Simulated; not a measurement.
# F3Mo, r2SCAN: a self-consistent calculation at fixed positions

Program: an electronic-structure code (development build), plane waves with its own PAW datasets. The cell is strained, with displaced atoms. It was generated, and needn't be a real material.

## Input

Lengths are in Å, energies in eV and positions fractional. Keys for the starting density, mixing and convergence are left out.

```yaml
crystal:
  lattice:
    - [4.078564, 0.010369, 0.028682]
    - [0.010369, 3.851232, -0.029049]
    - [0.028682, -0.029049, 3.791816]
  atoms:
    - { symbol: F, position: [0.494206, 0.991197, 0.0039] }
    - { symbol: F, position: [0.002778, 0.507046, 0.99353] }
    - { symbol: F, position: [0.988258, 0.992959, 0.496288] }
    - { symbol: Mo, position: [0.005415, 0.995, 0.003617] }
kpoints:
  mp_grid: { grid: [5, 5, 5], shift: [0.0, 0.0, 0.5] }
magnetization:
  spin_polarized: false
scf:
  occupations: { method: fermi_dirac }
  lower_state_search: "off"
hamiltonian:
  pseudopotentials: { kind: paw }
  xc: r2scan
basis:
  ecutwfc: 500
```

## Result

- Free energy: -7396.5692 eV per cell, -1849.1423 eV per atom (its zero depends on the PAW datasets)
- Energy extrapolated to zero smearing: -7396.5053 eV per cell
- Valence electrons: 35
- k-points at the start of the run: 63
- Spin: not polarised

Electrons near each atom are the smooth valence density's integral over a sphere (radii in Å: F 0.96, Mo 1.40). The spheres may overlap, only waves up to 11 Å⁻¹ are summed, and the values aren't ionic charges.

| Atom | Electrons |
|---|---|
| F 1 | 6.79 |
| F 2 | 6.86 |
| F 3 | 6.88 |
| Mo 4 | 13.47 |

Long-wave Fourier components of the smooth valence density, as the integral over the cell of the density times exp(-iG·r), in electrons:

| h k l | d, Å | Re | Im |
|---|---|---|---|
| 1 0 0 | 4.078 | 15.8 | -0.21 |
| 0 1 0 | 3.851 | 15.4 | 1.16 |
| 0 0 1 | 3.791 | 15.3 | -0.25 |
| 1 1 0 | 2.808 | 1.87 | 0.44 |
| 1 0 1 | 2.797 | 1.87 | -0.86 |
| 1 -1 0 | 2.792 | 1.83 | -0.36 |
| 1 0 -1 | 2.757 | 1.80 | -0.97 |
| 0 1 -1 | 2.723 | 1.76 | 1.12 |
| 0 1 1 | 2.681 | 1.69 | -0.11 |
| 1 -1 1 | 2.271 | -8.05 | -0.84 |
| 1 1 -1 | 2.257 | -7.95 | -0.37 |
| 1 1 1 | 2.255 | -7.97 | -0.98 |
| 1 -1 -1 | 2.226 | -7.98 | -0.23 |
| 2 0 0 | 2.039 | 16.8 | 0.45 |

This state isn't known to be the ground state.
